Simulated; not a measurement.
# Ni4Sm4B8, r2SCAN: a self-consistent calculation at fixed positions

Program: an electronic-structure code (development build), plane waves with its own PAW datasets. The cell is a known structure type with other elements put in, at an estimated volume. It was generated, and needn't be a real material.

## Input

Lengths are in Å, energies in eV and positions fractional. Keys for the starting density, mixing and convergence are left out.

```yaml
crystal:
  lattice:
    - [6.60583337, 0.0, 0.0]
    - [0.0, 3.39422351, 0.0]
    - [0.0, 0.0, 8.93498739]
  atoms:
    - { symbol: Ni, position: [0.008, 0.25, 0.618] }
    - { symbol: Ni, position: [0.492, 0.75, 0.118] }
    - { symbol: Ni, position: [0.508, 0.25, 0.882] }
    - { symbol: Ni, position: [0.992, 0.75, 0.382] }
    - { symbol: Sm, position: [0.135, 0.25, 0.13] }
    - { symbol: Sm, position: [0.365, 0.75, 0.63] }
    - { symbol: Sm, position: [0.635, 0.25, 0.37] }
    - { symbol: Sm, position: [0.865, 0.75, 0.87] }
    - { symbol: B, position: [0.175, 0.25, 0.84] }
    - { symbol: B, position: [0.325, 0.75, 0.34] }
    - { symbol: B, position: [0.675, 0.25, 0.66] }
    - { symbol: B, position: [0.825, 0.75, 0.16] }
    - { symbol: B, position: [0.242, 0.25, 0.404] }
    - { symbol: B, position: [0.258, 0.75, 0.904] }
    - { symbol: B, position: [0.742, 0.25, 0.096] }
    - { symbol: B, position: [0.758, 0.75, 0.596] }
kpoints:
  mp_grid: { grid: [3, 5, 2], shift: [0.0, 0.5, 0.0] }
magnetization:
  spin_polarized: false
scf:
  occupations: { method: fermi_dirac }
  lower_state_search: standard
hamiltonian:
  pseudopotentials: { kind: paw }
  xc: r2scan
basis:
  ecutwfc: 500
```

## Result

- Free energy: -57649.8682 eV per cell, -3603.1168 eV per atom (its zero depends on the PAW datasets)
- Energy extrapolated to zero smearing: -57649.5108 eV per cell
- Valence electrons: 160
- k-points at the start of the run: 16 (the crystal's symmetry wasn't imposed)
- Spin: not polarised

Electrons near each atom are the smooth valence density's integral over a sphere (radii in Å: Ni 1.38, Sm 1.40, B 1.15). The spheres may overlap, only waves up to 11 Å⁻¹ are summed, and the values aren't ionic charges.

| Atom | Electrons |
|---|---|
| Ni 1 | 17.71 |
| Ni 2 | 17.71 |
| Ni 3 | 17.71 |
| Ni 4 | 17.71 |
| Sm 5 | 13.89 |
| Sm 6 | 13.89 |
| Sm 7 | 13.89 |
| Sm 8 | 13.89 |
| B 9 | 2.94 |
| B 10 | 2.94 |
| B 11 | 2.94 |
| B 12 | 2.94 |
| B 13 | 2.87 |
| B 14 | 2.87 |
| B 15 | 2.87 |
| B 16 | 2.87 |

Long-wave Fourier components of the smooth valence density, as its integral over the cell times exp(-iG·r), in electrons:

| h k l | d, Å | Re | Im |
|---|---|---|---|
| 1 0 1 | 5.312 | -23.0 | 0.00 |
| 1 0 -1 | 5.312 | -23.0 | 0.00 |
| 0 0 2 | 4.468 | 1.91 | 0.00 |
| 1 0 2 | 3.701 | -21.4 | 0.00 |
| 1 0 -2 | 3.701 | 21.4 | 0.00 |
| 2 0 0 | 3.303 | 41.9 | 0.00 |
| 0 1 1 | 3.173 | 13.0 | 0.00 |
| 0 1 -1 | 3.173 | -13.0 | 0.00 |
| 2 0 1 | 3.098 | -18.2 | 0.00 |
| 2 0 -1 | 3.098 | 18.2 | 0.00 |
| 1 1 1 | 2.860 | -13.1 | 0.01 |
| 1 1 -1 | 2.860 | -13.1 | 0.01 |
| 1 -1 1 | 2.860 | 13.1 | 0.01 |
| 1 -1 -1 | 2.860 | 13.1 | 0.01 |

This state isn't known to be the ground state.
